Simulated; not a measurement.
# Dy2Cs2Pb2Se6, PBE: a self-consistent calculation at fixed positions

Program: an electronic-structure code (development build), plane waves with its own PAW datasets. The cell is a known structure type with other elements put in, at an estimated volume. It was generated, and needn't be a real material.

## Input

Lengths are in Å, energies in eV and positions fractional. Keys for the starting density, mixing and convergence are left out.

```yaml
crystal:
  lattice:
    - [4.364248, 0.0, 0.0]
    - [2.182124, -8.141952, 0.0]
    - [0.0, 0.0, -11.402458]
  atoms:
    - { symbol: Dy, position: [0.0, 0.0, 0.0] }
    - { symbol: Dy, position: [0.0, 0.0, 0.5] }
    - { symbol: Cs, position: [0.74261, 0.51478, 0.75] }
    - { symbol: Cs, position: [0.25739, 0.48522, 0.25] }
    - { symbol: Pb, position: [0.45829, 0.08342, 0.75] }
    - { symbol: Pb, position: [0.54171, 0.91658, 0.25] }
    - { symbol: Se, position: [0.3798, 0.2404, 0.95469] }
    - { symbol: Se, position: [0.6202, 0.7596, 0.45469] }
    - { symbol: Se, position: [0.6202, 0.7596, 0.04531] }
    - { symbol: Se, position: [0.3798, 0.2404, 0.54531] }
    - { symbol: Se, position: [0.05976, 0.88048, 0.75] }
    - { symbol: Se, position: [0.94024, 0.11952, 0.25] }
kpoints:
  mp_grid: { grid: [4, 3, 2], shift: [0.5, 0.5, 0.5] }
magnetization:
  spin_polarized: false
scf:
  occupations: { method: fermi_dirac, width: 0.0601 }
  lower_state_search: "off"
hamiltonian:
  pseudopotentials: { kind: paw }
  xc: pbe
basis:
  ecutwfc: 420
```

## Result

- Free energy: -89184.5893 eV per cell, -7432.0491 eV per atom (its zero depends on the PAW datasets)
- Energy extrapolated to zero smearing: -89184.1218 eV per cell
- Valence electrons: 182
- k-points at the start of the run: 6
- Spin: not polarised

Electrons near each atom are the smooth valence density's integral over a sphere (radii in Å: Dy 1.40, Cs 1.40, Pb 1.40, Se 1.40). The spheres may overlap, only waves up to 11 Å⁻¹ are summed, and the values aren't ionic charges.

| Atom | Electrons |
|---|---|
| Dy 1 | 17.81 |
| Dy 2 | 17.81 |
| Cs 3 | 6.67 |
| Cs 4 | 6.67 |
| Pb 5 | 12.14 |
| Pb 6 | 12.14 |
| Se 7 | 15.03 |
| Se 8 | 15.03 |
| Se 9 | 15.03 |
| Se 10 | 15.03 |
| Se 11 | 15.07 |
| Se 12 | 15.07 |

Long-wave Fourier components of the smooth valence density, as its integral over the cell times exp(-iG·r), in electrons:

| h k l | d, Å | Re | Im |
|---|---|---|---|
| 0 1 0 | 8.142 | 69.4 | 0.00 |
| 0 1 1 | 6.626 | 7.15 | 0.00 |
| 0 1 -1 | 6.626 | -7.15 | 0.00 |
| 0 0 2 | 5.701 | 18.5 | 0.00 |
| 0 1 2 | 4.670 | 7.74 | 0.00 |
| 0 1 -2 | 4.670 | 7.74 | 0.00 |
| 1 0 0 | 4.215 | -2.62 | 0.00 |
| 1 1 0 | 4.215 | -2.62 | 0.00 |
| 0 2 0 | 4.071 | -0.21 | 0.00 |
| 1 0 1 | 3.954 | 14.8 | 0.00 |
| 1 0 -1 | 3.954 | -14.8 | 0.00 |
| 1 1 1 | 3.954 | -14.8 | 0.00 |
| 1 1 -1 | 3.954 | 14.8 | 0.00 |
| 0 2 1 | 3.834 | -5.73 | 0.00 |

This state isn't known to be the ground state.
